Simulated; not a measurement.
# SLi2, a composed functional: a self-consistent calculation at fixed positions

Program: an electronic-structure code (development build), plane waves with its own PAW datasets. The cell matches entry 1537944 of the Crystallography Open Database, at 0.991 times its volume per atom.

## Input

Lengths are in Å, energies in eV and positions fractional. Keys for the starting density, mixing and convergence are left out.

```yaml
crystal:
  lattice:
    - [0.0, 2.835526, 2.835526]
    - [2.835526, 0.0, 2.835526]
    - [2.835526, 2.835526, 0.0]
  atoms:
    - { symbol: S, position: [0.0, 0.0, 0.0] }
    - { symbol: Li, position: [0.25, 0.25, 0.25] }
    - { symbol: Li, position: [0.75, 0.75, 0.75] }
kpoints:
  mp_grid: { grid: [3, 3, 3], shift: [0, 0, 0] }
magnetization:
  spin_polarized: false
scf:
  occupations: { method: fermi_dirac }
hamiltonian:
  pseudopotentials: { kind: paw }
  xc: { exchange: pbe, correlation: pbe, exx: { coeff: 0.392 } }
basis:
  ecutwfc: 420
```

## Result

The hybrid ran on the mesh above. Its free energy and density were then corrected to a 6×6×6 mesh, by adding the change that a PBE run showed between the two meshes.

- Free energy: -1317.3069 eV per cell, -439.1023 eV per atom (its zero depends on the PAW datasets)
- Valence electrons: 12
- k-points at the start of the run: 4
- Spin: not polarised

Electrons near each atom are the smooth valence density's integral over a sphere (radii in Å: S 1.32, Li 1.40). The spheres may overlap, only waves up to 11 Å⁻¹ are summed, and the values aren't ionic charges.

| Atom | Electrons |
|---|---|
| S 1 | 5.45 |
| Li 2 | 2.91 |
| Li 3 | 2.91 |

Long-wave Fourier components of the smooth valence density, as its integral over the cell times exp(-iG·r), in electrons:

| h k l | d, Å | Re | Im |
|---|---|---|---|
| 0 0 1 | 3.274 | 3.14 | 0.00 |
| 0 1 0 | 3.274 | 3.14 | 0.00 |
| 1 0 0 | 3.274 | 3.14 | 0.00 |
| 1 1 1 | 3.274 | 3.14 | 0.00 |
| 0 1 1 | 2.836 | -1.18 | 0.00 |
| 1 0 1 | 2.836 | -1.18 | 0.00 |
| 1 1 0 | 2.836 | -1.18 | 0.00 |
| 0 1 -1 | 2.005 | 3.75 | 0.00 |
| 1 0 -1 | 2.005 | 3.75 | 0.00 |
| 1 1 2 | 2.005 | 3.75 | 0.00 |
| 1 2 1 | 2.005 | 3.75 | 0.00 |
| 1 -1 0 | 2.005 | 3.75 | 0.00 |
| 2 1 1 | 2.005 | 3.75 | 0.00 |
| 0 1 2 | 1.710 | 0.19 | 0.00 |

This state isn't known to be the ground state.
